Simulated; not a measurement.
# Co4Ga2O8, PBE +U: a self-consistent calculation at fixed positions

Program: an electronic-structure code (development build), plane waves with its own PAW datasets. The cell is a known structure type with other elements put in, at an estimated volume. It was generated, and needn't be a real material.

## Input

Lengths are in Å, energies in eV and positions fractional. Keys for the starting density, mixing and convergence are left out.

```yaml
crystal:
  lattice:
    - [0.0, 4.04440623, 4.04440623]
    - [4.04440623, 0.0, 4.04440623]
    - [4.04440623, 4.04440623, 0.0]
  atoms:
    - { symbol: Co, position: [0.625, 0.625, 0.625] }
    - { symbol: Co, position: [0.125, 0.625, 0.625] }
    - { symbol: Co, position: [0.625, 0.625, 0.125] }
    - { symbol: Co, position: [0.625, 0.125, 0.625] }
    - { symbol: Ga, position: [0.0, 0.0, 0.0] }
    - { symbol: Ga, position: [0.25, 0.25, 0.25] }
    - { symbol: O, position: [0.3685, 0.3685, 0.3685] }
    - { symbol: O, position: [0.3555, 0.8815, 0.8815] }
    - { symbol: O, position: [0.3685, 0.3685, 0.8945] }
    - { symbol: O, position: [0.8815, 0.3555, 0.8815] }
    - { symbol: O, position: [0.8945, 0.3685, 0.3685] }
    - { symbol: O, position: [0.8815, 0.8815, 0.8815] }
    - { symbol: O, position: [0.3685, 0.8945, 0.3685] }
    - { symbol: O, position: [0.8815, 0.8815, 0.3555] }
kpoints:
  mp_grid: { grid: [4, 4, 4], shift: [0.0, 0.0, 0.0] }
magnetization:
  spin_polarized: true
scf:
  occupations: { method: methfessel_paxton, width: 0.2594 }
hamiltonian:
  pseudopotentials: { kind: paw }
  xc: pbe
  hubbard:
    projectors: all-electron-ortho-atomic
    sites: [{ species: Co, l: d, u_eff: 4.42 }]
basis:
  ecutwfc: 420
```

## Result

- Free energy: -32594.9091 eV per cell, -2328.2078 eV per atom (its zero depends on the PAW datasets)
- Energy extrapolated to zero smearing: -32594.9078 eV per cell
- Valence electrons: 142
- k-points at the start of the run: 36 (the crystal's symmetry wasn't imposed)
- Spin: collinear
- Total spin moment of the cell: about 10.0 μB

Electrons near each atom are the smooth valence density's integral over a sphere (radii in Å: Co 1.39, Ga 1.40, O 0.95). The spheres may overlap, only waves up to 11 Å⁻¹ are summed, and the values aren't ionic charges. The spin moments are the program's own, from other spheres that don't overlap.

| Atom | Electrons | Spin moment, μB |
|---|---|---|
| Co 1 | 16.57 | 2.43 |
| Co 2 | 16.57 | 2.43 |
| Co 3 | 16.57 | 2.43 |
| Co 4 | 16.57 | 2.43 |
| Ga 5 | 15.60 | -0.01 |
| Ga 6 | 15.60 | -0.01 |
| O 7 | 5.87 | -0.03 |
| O 8 | 5.86 | -0.05 |
| O 9 | 5.87 | -0.03 |
| O 10 | 5.86 | -0.04 |
| O 11 | 5.86 | -0.05 |
| O 12 | 5.87 | -0.03 |
| O 13 | 5.86 | -0.04 |
| O 14 | 5.87 | -0.03 |

Long-wave Fourier components of the smooth valence density, as its integral over the cell times exp(-iG·r), in electrons:

| h k l | d, Å | Re | Im |
|---|---|---|---|
| 0 0 1 | 4.670 | -8.01 | 8.01 |
| 0 1 0 | 4.670 | -8.02 | 8.02 |
| 1 0 0 | 4.670 | -8.04 | 8.04 |
| 1 1 1 | 4.670 | -8.01 | -8.01 |
| 0 1 -1 | 2.860 | 17.8 | 0.00 |
| 1 0 -1 | 2.860 | 17.8 | 0.00 |
| 1 1 2 | 2.860 | 17.7 | 0.00 |
| 1 2 1 | 2.860 | 17.8 | 0.00 |
| 1 -1 0 | 2.860 | 17.7 | 0.00 |
| 2 1 1 | 2.860 | 17.8 | 0.00 |
| 0 1 2 | 2.439 | 24.1 | 24.1 |
| 0 2 1 | 2.439 | 24.2 | 24.2 |
| 1 0 2 | 2.439 | 24.0 | 24.0 |
| 1 1 -1 | 2.439 | 24.1 | -24.1 |

This state isn't known to be the ground state.
